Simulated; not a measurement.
# Sb2Rb2Zn2, PBE: a self-consistent calculation at fixed positions

Program: an electronic-structure code (development build), plane waves with its own PAW datasets. The cell is a known structure type with other elements put in, then strained and with its atoms displaced. It was generated, and needn't be a real material.

## Input

Lengths are in Å, energies in eV and positions fractional. Keys for the starting density, mixing and convergence are left out.

```yaml
crystal:
  lattice:
    - [4.653961, 0.18944, 0.183075]
    - [0.18944, 4.589359, 0.038661]
    - [0.327414, 0.069142, 8.221345]
  atoms:
    - { symbol: Sb, position: [0.994026, 0.502062, 0.194226] }
    - { symbol: Sb, position: [0.492261, 0.00167, 0.824876] }
    - { symbol: Rb, position: [0.982393, 0.503668, 0.649379] }
    - { symbol: Rb, position: [0.498336, 0.998128, 0.358191] }
    - { symbol: Zn, position: [0.990153, 0.000644, 0.998183] }
    - { symbol: Zn, position: [0.502278, 0.499244, 0.003212] }
kpoints:
  mp_grid: { grid: [4, 4, 3], shift: [0.5, 0.5, 0.0] }
magnetization:
  spin_polarized: false
scf:
  occupations: { method: methfessel_paxton, width: 0.0439 }
  lower_state_search: "off"
hamiltonian:
  pseudopotentials: { kind: paw }
  xc: pbe
basis:
  ecutwfc: 420
```

## Result

- Free energy: -26143.5023 eV per cell, -4357.2504 eV per atom (its zero depends on the PAW datasets)
- Energy extrapolated to zero smearing: -26143.5023 eV per cell
- Valence electrons: 72
- k-points at the start of the run: 24
- Spin: not polarised

Electrons near each atom are the smooth valence density's integral over a sphere (radii in Å: Sb 1.40, Rb 1.40, Zn 1.40). The spheres may overlap, only waves up to 11 Å⁻¹ are summed, and the values aren't ionic charges.

| Atom | Electrons |
|---|---|
| Sb 1 | 13.20 |
| Sb 2 | 13.25 |
| Rb 3 | 7.50 |
| Rb 4 | 7.50 |
| Zn 5 | 11.15 |
| Zn 6 | 11.15 |

Long-wave Fourier components of the smooth valence density, as the integral over the cell of the density times exp(-iG·r), in electrons:

| h k l | d, Å | Re | Im |
|---|---|---|---|
| 0 0 1 | 8.202 | 24.1 | -0.56 |
| 1 0 0 | 4.631 | -0.05 | 1.30 |
| 0 1 0 | 4.578 | 0.00 | 0.14 |
| 1 0 1 | 4.175 | -0.69 | -10.9 |
| 0 0 2 | 4.101 | 1.25 | 1.79 |
| 0 1 1 | 4.018 | 1.17 | 11.4 |
| 0 1 -1 | 3.977 | 0.80 | -11.7 |
| 1 0 -1 | 3.905 | -1.28 | 11.1 |
| 1 1 0 | 3.396 | -11.4 | -0.71 |
| 1 1 1 | 3.214 | 15.9 | 0.72 |
| 1 0 2 | 3.197 | -0.94 | -21.1 |
| 1 -1 0 | 3.131 | -9.95 | -1.19 |
| 0 1 2 | 3.073 | 2.17 | 21.8 |
| 1 1 -1 | 3.067 | 14.8 | 0.23 |

This state isn't known to be the ground state.
